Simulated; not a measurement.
# Ru2Si2La, HSE06: a self-consistent calculation at fixed positions

Program: an electronic-structure code (development build), plane waves with its own PAW datasets. The cell is a known structure type with other elements put in, at an estimated volume. It was generated, and needn't be a real material.

## Input

Lengths are in Å, energies in eV and positions fractional. Keys for the starting density, mixing and convergence are left out.

```yaml
crystal:
  lattice:
    - [0.0, 4.235154, 0.0]
    - [4.235154, 0.0, 0.0]
    - [2.117577, 2.117577, -4.921554]
  atoms:
    - { symbol: Ru, position: [0.75, 0.25, 0.5] }
    - { symbol: Ru, position: [0.25, 0.75, 0.5] }
    - { symbol: Si, position: [0.375, 0.375, 0.25] }
    - { symbol: Si, position: [0.625, 0.625, 0.75] }
    - { symbol: La, position: [0.0, 0.0, 0.0] }
kpoints:
  mp_grid: { grid: [3, 3, 3], shift: [0, 0, 0] }
magnetization:
  spin_polarized: false
scf:
  occupations: { method: fermi_dirac, width: 0.0138 }
hamiltonian:
  pseudopotentials: { kind: paw }
  xc: hse06
basis:
  ecutwfc: 420
```

## Result

The hybrid ran on the mesh above. Its free energy and density were then corrected to a 5×5×4 mesh, by adding the change that a PBE run showed between the two meshes.

- Free energy: -19292.5560 eV per cell, -3858.5112 eV per atom (its zero depends on the PAW datasets)
- Valence electrons: 51
- k-points at the start of the run: 6
- Spin: not polarised

Electrons near each atom are the smooth valence density's integral over a sphere (radii in Å: Ru 1.40, Si 1.40, La 1.40). The spheres may overlap, only waves up to 11 Å⁻¹ are summed, and the values aren't ionic charges.

| Atom | Electrons |
|---|---|
| Ru 1 | 15.36 |
| Ru 2 | 15.36 |
| Si 3 | 3.79 |
| Si 4 | 3.79 |
| La 5 | 8.20 |

Long-wave Fourier components of the smooth valence density, as its integral over the cell times exp(-iG·r), in electrons:

| h k l | d, Å | Re | Im |
|---|---|---|---|
| 0 0 1 | 4.922 | -19.2 | 0.00 |
| 0 1 0 | 3.890 | 3.11 | 0.00 |
| 0 1 1 | 3.890 | 3.11 | 0.00 |
| 1 0 0 | 3.890 | 3.11 | 0.00 |
| 1 0 1 | 3.890 | 3.11 | 0.00 |
| 1 1 1 | 2.995 | -13.3 | 0.00 |
| 1 -1 0 | 2.995 | -13.3 | 0.00 |
| 0 1 2 | 2.594 | 3.89 | 0.00 |
| 0 1 -1 | 2.594 | 3.89 | 0.00 |
| 1 0 2 | 2.594 | 3.89 | 0.00 |
| 1 0 -1 | 2.594 | 3.89 | 0.00 |
| 1 1 0 | 2.558 | 19.2 | 0.00 |
| 1 1 2 | 2.558 | 19.2 | 0.00 |
| 1 -1 1 | 2.558 | 19.2 | 0.00 |

This state isn't known to be the ground state.
